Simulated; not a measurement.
# F6AgGe, r2SCAN: a self-consistent calculation at fixed positions

Program: an electronic-structure code (development build), plane waves with its own PAW datasets. The cell is a known structure type with other elements put in, at an estimated volume. It was generated, and needn't be a real material.

## Input

Lengths are in Å, energies in eV and positions fractional. Keys for the starting density, mixing and convergence are left out.

```yaml
crystal:
  lattice:
    - [5.097025, 0.0, 0.0]
    - [-2.477062, 4.509476, 0.0]
    - [0.067396, -2.689308, 4.815788]
  atoms:
    - { symbol: F, position: [0.2508, 0.8537, 0.7367] }
    - { symbol: F, position: [0.7492, 0.1463, 0.2633] }
    - { symbol: F, position: [0.5758, 0.4399, 0.7232] }
    - { symbol: F, position: [0.4242, 0.5601, 0.2768] }
    - { symbol: F, position: [0.8644, 0.1243, 0.7376] }
    - { symbol: F, position: [0.1356, 0.8757, 0.2624] }
    - { symbol: Ag, position: [0.0, 0.0, 0.0] }
    - { symbol: Ge, position: [0.5, 0.0, 0.5] }
kpoints:
  mp_grid: { grid: [4, 5, 4], shift: [0.5, 0.5, 0.0] }
magnetization:
  spin_polarized: false
scf:
  occupations: { method: fermi_dirac }
  lower_state_search: "off"
hamiltonian:
  pseudopotentials: { kind: paw }
  xc: r2scan
basis:
  ecutwfc: 500
```

## Result

- Free energy: -16764.0040 eV per cell, -2095.5005 eV per atom (its zero depends on the PAW datasets)
- Energy extrapolated to zero smearing: -16763.9439 eV per cell
- Valence electrons: 75
- k-points at the start of the run: 40
- Spin: not polarised

Electrons near each atom are the smooth valence density's integral over a sphere (radii in Å: F 0.96, Ag 1.40, Ge 1.40). The spheres may overlap, only waves up to 11 Å⁻¹ are summed, and the values aren't ionic charges.

| Atom | Electrons |
|---|---|
| F 1 | 6.72 |
| F 2 | 6.72 |
| F 3 | 6.70 |
| F 4 | 6.70 |
| F 5 | 6.72 |
| F 6 | 6.72 |
| Ag 7 | 18.03 |
| Ge 8 | 13.64 |

Long-wave Fourier components of the smooth valence density, as its integral over the cell times exp(-iG·r), in electrons:

| h k l | d, Å | Re | Im |
|---|---|---|---|
| 0 0 1 | 4.816 | 0.12 | 0.00 |
| 1 0 0 | 4.327 | 1.18 | 0.00 |
| 1 -1 0 | 4.230 | 1.66 | 0.00 |
| 0 1 -1 | 4.218 | 1.33 | 0.00 |
| 0 1 0 | 3.937 | 29.7 | 0.00 |
| 1 -1 1 | 3.741 | 28.3 | 0.00 |
| 1 0 -1 | 3.710 | 28.1 | 0.00 |
| 1 0 1 | 2.882 | 20.1 | 0.00 |
| 1 -1 -1 | 2.811 | 16.8 | 0.00 |
| 0 1 -2 | 2.731 | 17.3 | 0.00 |
| 1 1 -1 | 2.601 | 10.5 | 0.00 |
| 1 -2 1 | 2.569 | 3.18 | 0.00 |
| 2 -1 0 | 2.547 | 3.61 | 0.00 |
| 0 1 1 | 2.507 | 5.56 | 0.00 |

This state isn't known to be the ground state.
